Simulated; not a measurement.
# ZnGa2S4, BLYP: a self-consistent calculation at fixed positions

Program: an electronic-structure code (development build), plane waves with its own PAW datasets. The cell is a known structure type with other elements put in, then strained and with its atoms displaced. It was generated, and needn't be a real material.

## Input

Lengths are in Å, energies in eV and positions fractional. Keys for the starting density, mixing and convergence are left out.

```yaml
crystal:
  lattice:
    - [3.789428, -0.017519, -0.012484]
    - [-1.909886, 3.27964, -0.044557]
    - [-0.04119, -0.193535, 12.510451]
  atoms:
    - { symbol: Zn, position: [0.002809, 0.993295, 0.500714] }
    - { symbol: Ga, position: [0.33485, 0.674388, 0.20844] }
    - { symbol: Ga, position: [0.674629, 0.353392, 0.792584] }
    - { symbol: S, position: [0.325105, 0.675813, 0.867418] }
    - { symbol: S, position: [0.656332, 0.335463, 0.128382] }
    - { symbol: S, position: [0.329846, 0.665423, 0.387212] }
    - { symbol: S, position: [0.671279, 0.325086, 0.608309] }
kpoints:
  mp_grid: { grid: [6, 6, 2], shift: [0.5, 0.0, 0.5] }
magnetization:
  spin_polarized: false
scf:
  occupations: { method: fermi_dirac }
  lower_state_search: "off"
hamiltonian:
  pseudopotentials: { kind: paw }
  xc: blyp
basis:
  ecutwfc: 420
```

## Result

- Free energy: -14545.1940 eV per cell, -2077.8849 eV per atom (its zero depends on the PAW datasets)
- Energy extrapolated to zero smearing: -14545.1925 eV per cell
- Valence electrons: 62
- k-points at the start of the run: 36
- Spin: not polarised

Electrons near each atom are the smooth valence density's integral over a sphere (radii in Å: Zn 1.40, Ga 1.40, S 1.32). The spheres may overlap, only waves up to 11 Å⁻¹ are summed, and the values aren't ionic charges.

| Atom | Electrons |
|---|---|
| Zn 1 | 11.07 |
| Ga 2 | 12.14 |
| Ga 3 | 12.13 |
| S 4 | 5.34 |
| S 5 | 5.32 |
| S 6 | 5.36 |
| S 7 | 5.35 |

Long-wave Fourier components of the smooth valence density, as its integral over the cell times exp(-iG·r), in electrons:

| h k l | d, Å | Re | Im |
|---|---|---|---|
| 0 0 1 | 12.506 | -6.13 | 0.00 |
| 0 0 2 | 6.253 | -8.08 | 0.05 |
| 0 0 3 | 4.169 | -26.4 | 0.18 |
| 1 -1 0 | 3.292 | -6.85 | -1.24 |
| 0 1 0 | 3.270 | -7.13 | 1.26 |
| 1 0 0 | 3.265 | -6.33 | -0.08 |
| 1 -1 1 | 3.191 | 4.52 | 0.56 |
| 0 1 -1 | 3.188 | -25.7 | 0.97 |
| 1 -1 -1 | 3.176 | -25.8 | -0.45 |
| 1 0 -1 | 3.176 | 4.38 | -0.60 |
| 1 0 1 | 3.143 | -26.0 | 0.88 |
| 0 1 1 | 3.139 | 3.56 | -1.10 |
| 0 0 4 | 3.126 | 6.66 | -0.87 |
| 0 1 -2 | 2.935 | 17.5 | 0.10 |

This state isn't known to be the ground state.
